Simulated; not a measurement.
# Cd3P, PBE0: a self-consistent calculation at fixed positions

Program: an electronic-structure code (development build), plane waves with its own PAW datasets. The system is an isolated atom, molecule or cluster in a periodic box.

## Input

Lengths are in Å, energies in eV and positions fractional. Keys for the starting density, mixing and convergence are left out.

```yaml
crystal:
  lattice:
    - [15.525477, 0.0, 0.0]
    - [0.0, 13.213669, 0.0]
    - [0.0, 0.0, 14.597298]
  atoms:
    - { symbol: Cd, position: [0.545846734, 0.565500294, 0.393314915] }
    - { symbol: P, position: [0.503926596, 0.434499706, 0.513591574] }
    - { symbol: Cd, position: [0.369800892, 0.518600415, 0.539215435] }
    - { symbol: Cd, position: [0.630199108, 0.491350157, 0.606685085] }
kpoints:
  mp_grid: { grid: [1, 1, 1], shift: [0, 0, 0] }
magnetization:
  spin_polarized: true
scf:
  occupations: { method: fermi_dirac, width: 0.0875 }
hamiltonian:
  pseudopotentials: { kind: paw }
  xc: pbe0
basis:
  ecutwfc: 420
```

## Result

- Free energy: -25524.0977 eV per cell, -6381.0244 eV per atom (its zero depends on the PAW datasets)
- Energy extrapolated to zero smearing: -25524.0977 eV per cell
- Valence electrons: 65
- k-points at the start of the run: 1
- Spin: collinear
- Total spin moment of the cell: about 1.0 μB

Electrons near each atom are the smooth valence density's integral over a sphere (radii in Å: Cd 1.40, P 1.39). The spheres may overlap, only waves up to 11 Å⁻¹ are summed, and the values aren't ionic charges. The spin moments are the program's own, from other spheres that don't overlap.

| Atom | Electrons | Spin moment, μB |
|---|---|---|
| Cd 1 | 18.62 | 0.12 |
| P 2 | 4.39 | 0.21 |
| Cd 3 | 18.68 | -0.08 |
| Cd 4 | 18.63 | 0.11 |

Long-wave Fourier components of the smooth valence density, as its integral over the cell times exp(-iG·r), in electrons:

| h k l | d, Å | Re | Im |
|---|---|---|---|
| 1 0 0 | 15.525 | -50.5 | 5.71 |
| 0 0 1 | 14.597 | -54.5 | 5.16 |
| 0 1 0 | 13.214 | -61.0 | 7.02 |
| 1 0 1 | 10.635 | 40.3 | -2.05 |
| 1 0 -1 | 10.635 | 44.1 | -1.51 |
| 1 1 0 | 10.063 | 47.3 | -11.4 |
| 1 -1 0 | 10.063 | 46.8 | 1.05 |
| 0 1 1 | 9.796 | 56.3 | -11.4 |
| 0 1 -1 | 9.796 | 46.2 | 0.55 |
| 1 1 1 | 8.285 | -42.4 | 9.47 |
| 1 1 -1 | 8.285 | -37.3 | 2.79 |
| 1 -1 1 | 8.285 | -32.0 | -4.28 |
| 1 -1 -1 | 8.285 | -45.7 | -2.20 |
| 2 0 0 | 7.763 | 17.6 | -10.4 |

This state isn't known to be the ground state.
